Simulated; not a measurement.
# LuRu2Si2, PBE: a self-consistent calculation at fixed positions

Program: an electronic-structure code (development build), plane waves with its own PAW datasets. The cell is a crystal's, with a point defect. It was generated, and needn't be a real material.

## Input

Lengths are in Å, energies in eV and positions fractional. Keys for the starting density, mixing and convergence are left out.

```yaml
crystal:
  lattice:
    - [0.173537, 4.071243, -0.025736]
    - [3.975019, 0.173537, -0.069414]
    - [2.153305, 2.15169, -4.744805]
  atoms:
    - { symbol: Lu, position: [0.992894, 0.999196, 0.002559] }
    - { symbol: Ru, position: [0.372987, 0.368008, 0.237303] }
    - { symbol: Si, position: [0.623551, 0.608049, 0.777555] }
    - { symbol: Ru, position: [0.752098, 0.259745, 0.49863] }
    - { symbol: Si, position: [0.260921, 0.768406, 0.480456] }
kpoints:
  mp_grid: { grid: [5, 5, 4], shift: [0.5, 0.5, 0.0] }
magnetization:
  spin_polarized: false
scf:
  occupations: { method: fermi_dirac }
  lower_state_search: "off"
hamiltonian:
  pseudopotentials: { kind: paw }
  xc: pbe
basis:
  ecutwfc: 420
```

## Result

- Free energy: -27762.4915 eV per cell, -5552.4983 eV per atom (its zero depends on the PAW datasets)
- Energy extrapolated to zero smearing: -27762.4246 eV per cell
- Valence electrons: 65
- k-points at the start of the run: 51
- Spin: not polarised

Electrons near each atom are the smooth valence density's integral over a sphere (radii in Å: Lu 1.40, Ru 1.40, Si 1.40). The spheres may overlap, only waves up to 11 Å⁻¹ are summed, and the values aren't ionic charges.

| Atom | Electrons |
|---|---|
| Lu 1 | 22.98 |
| Ru 2 | 16.03 |
| Si 3 | 4.24 |
| Ru 4 | 15.66 |
| Si 5 | 4.02 |

Long-wave Fourier components of the smooth valence density, as its integral over the cell times exp(-iG·r), in electrons:

| h k l | d, Å | Re | Im |
|---|---|---|---|
| 0 0 1 | 4.695 | 7.19 | -11.2 |
| 1 0 1 | 3.740 | 8.73 | -2.85 |
| 1 0 0 | 3.712 | 9.88 | 3.62 |
| 0 1 1 | 3.695 | 9.39 | 15.2 |
| 0 1 0 | 3.608 | 9.55 | -16.7 |
| 1 1 1 | 2.966 | 17.0 | 2.54 |
| 1 -1 0 | 2.721 | 16.1 | -0.21 |
| 1 1 2 | 2.545 | 26.1 | -7.54 |
| 0 1 2 | 2.497 | 19.4 | -1.59 |
| 1 0 2 | 2.491 | 20.1 | 13.6 |
| 1 1 0 | 2.471 | 23.0 | 7.41 |
| 1 0 -1 | 2.466 | 20.5 | -11.9 |
| 0 1 -1 | 2.417 | 20.6 | 2.29 |
| 1 -1 -1 | 2.371 | 23.3 | 8.08 |

This state isn't known to be the ground state.
